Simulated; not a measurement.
# SbRu2K3O6, PBE: a self-consistent calculation at fixed positions

Program: an electronic-structure code (development build), plane waves with its own PAW datasets. The cell is a known structure type with other elements put in, at an estimated volume. It was generated, and needn't be a real material.

## Input

Lengths are in Å, energies in eV and positions fractional. Keys for the starting density, mixing and convergence are left out.

```yaml
crystal:
  lattice:
    - [3.032472, 5.247088, 0.0]
    - [3.032472, -5.247088, 0.0]
    - [2.034111, 0.0, -5.682603]
  atoms:
    - { symbol: Sb, position: [0.0, 0.0, 0.0] }
    - { symbol: Ru, position: [0.3337, 0.6663, 0.0] }
    - { symbol: Ru, position: [0.6663, 0.3337, 0.0] }
    - { symbol: K, position: [0.164, 0.836, 0.5] }
    - { symbol: K, position: [0.836, 0.164, 0.5] }
    - { symbol: K, position: [0.5, 0.5, 0.5] }
    - { symbol: O, position: [0.7632, 0.7632, 0.771] }
    - { symbol: O, position: [0.2368, 0.2368, 0.229] }
    - { symbol: O, position: [0.4083, 0.0873, 0.7717] }
    - { symbol: O, position: [0.9127, 0.5917, 0.2283] }
    - { symbol: O, position: [0.5917, 0.9127, 0.2283] }
    - { symbol: O, position: [0.0873, 0.4083, 0.7717] }
kpoints:
  mp_grid: { grid: [4, 4, 3], shift: [0.5, 0.5, 0.0] }
magnetization:
  spin_polarized: false
scf:
  occupations: { method: gaussian, width: 0.0127 }
  lower_state_search: "off"
hamiltonian:
  pseudopotentials: { kind: paw }
  xc: pbe
basis:
  ecutwfc: 420
```

## Result

- Free energy: -26253.1732 eV per cell, -2187.7644 eV per atom (its zero depends on the PAW datasets)
- Energy extrapolated to zero smearing: -26253.1732 eV per cell
- Valence electrons: 110
- k-points at the start of the run: 16
- Spin: not polarised

Electrons near each atom are the smooth valence density's integral over a sphere (radii in Å: Sb 1.40, Ru 1.40, K 1.40, O 0.95). The spheres may overlap, only waves up to 11 Å⁻¹ are summed, and the values aren't ionic charges.

| Atom | Electrons |
|---|---|
| Sb 1 | 12.82 |
| Ru 2 | 14.50 |
| Ru 3 | 14.50 |
| K 4 | 8.00 |
| K 5 | 8.00 |
| K 6 | 8.01 |
| O 7 | 5.50 |
| O 8 | 5.50 |
| O 9 | 5.49 |
| O 10 | 5.49 |
| O 11 | 5.49 |
| O 12 | 5.49 |

Long-wave Fourier components of the smooth valence density, as its integral over the cell times exp(-iG·r), in electrons:

| h k l | d, Å | Re | Im |
|---|---|---|---|
| 0 0 1 | 5.683 | 21.9 | 0.00 |
| 1 -1 0 | 5.247 | 0.78 | 0.00 |
| 0 1 0 | 5.016 | -0.04 | 0.00 |
| 1 0 0 | 5.016 | -0.04 | 0.00 |
| 0 1 1 | 4.475 | -0.58 | 0.00 |
| 1 0 1 | 4.475 | -0.58 | 0.00 |
| 1 -1 1 | 3.855 | -1.23 | 0.00 |
| 1 -1 -1 | 3.855 | -1.23 | 0.00 |
| 0 1 -1 | 3.306 | -1.66 | 0.00 |
| 1 0 -1 | 3.306 | -1.66 | 0.00 |
| 1 1 1 | 2.987 | 8.06 | 0.00 |
| 1 -2 0 | 2.983 | 13.1 | 0.00 |
| 2 -1 0 | 2.983 | 13.1 | 0.00 |
| 0 1 2 | 2.862 | -1.18 | 0.00 |

This state isn't known to be the ground state.
